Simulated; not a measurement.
# Mg2Ge2Ba, a composed functional: a self-consistent calculation at fixed positions

Program: an electronic-structure code (development build), plane waves with its own PAW datasets. The cell is strained, with displaced atoms. It was generated, and needn't be a real material.

## Input

Lengths are in Å, energies in eV and positions fractional. Keys for the starting density, mixing and convergence are left out.

```yaml
crystal:
  lattice:
    - [0.024474, 4.793876, 0.007726]
    - [4.747186, 0.024474, -0.001327]
    - [2.38744, 2.399803, -5.742738]
  atoms:
    - { symbol: Mg, position: [0.751779, 0.269775, 0.479551] }
    - { symbol: Mg, position: [0.27978, 0.776532, 0.50506] }
    - { symbol: Ge, position: [0.399628, 0.472844, 0.213797] }
    - { symbol: Ge, position: [0.559852, 0.596808, 0.790081] }
    - { symbol: Ba, position: [0.046001, 0.976277, 0.025774] }
kpoints:
  mp_grid: { grid: [4, 4, 3], shift: [0.0, 0.0, 0.5] }
magnetization:
  spin_polarized: false
scf:
  occupations: { method: fermi_dirac, width: 0.1293 }
  lower_state_search: "off"
hamiltonian:
  pseudopotentials: { kind: paw }
  xc: { exchange: r2scan, correlation: pbe }
basis:
  ecutwfc: 500
```

## Result

- Free energy: -18423.6041 eV per cell, -3684.7208 eV per atom (its zero depends on the PAW datasets)
- Energy extrapolated to zero smearing: -18423.5830 eV per cell
- Valence electrons: 58
- k-points at the start of the run: 26
- Spin: not polarised

Electrons near each atom are the smooth valence density's integral over a sphere (radii in Å: Mg 1.40, Ge 1.40, Ba 1.40). The spheres may overlap, only waves up to 11 Å⁻¹ are summed, and the values aren't ionic charges.

| Atom | Electrons |
|---|---|
| Mg 1 | 8.81 |
| Mg 2 | 8.90 |
| Ge 3 | 13.03 |
| Ge 4 | 12.99 |
| Ba 5 | 7.39 |

Long-wave Fourier components of the smooth valence density, as the integral over the cell of the density times exp(-iG·r), in electrons:

| h k l | d, Å | Re | Im |
|---|---|---|---|
| 0 0 1 | 5.746 | -4.57 | -2.05 |
| 1 0 0 | 4.429 | -16.2 | -4.11 |
| 1 0 1 | 4.419 | -7.75 | -4.50 |
| 0 1 1 | 4.388 | -9.25 | 3.22 |
| 0 1 0 | 4.386 | -15.0 | 5.48 |
| 1 1 1 | 3.390 | 8.25 | -0.33 |
| 1 -1 0 | 3.356 | 8.08 | 4.54 |
| 1 0 -1 | 2.997 | 8.65 | 0.27 |
| 1 0 2 | 2.988 | 10.3 | -0.77 |
| 0 1 2 | 2.982 | 18.3 | -3.78 |
| 0 1 -1 | 2.980 | 6.96 | 0.23 |
| 1 1 0 | 2.922 | 28.6 | -4.87 |
| 1 1 2 | 2.918 | 12.4 | -2.98 |
| 1 -1 -1 | 2.901 | 19.2 | -0.02 |

This state isn't known to be the ground state.
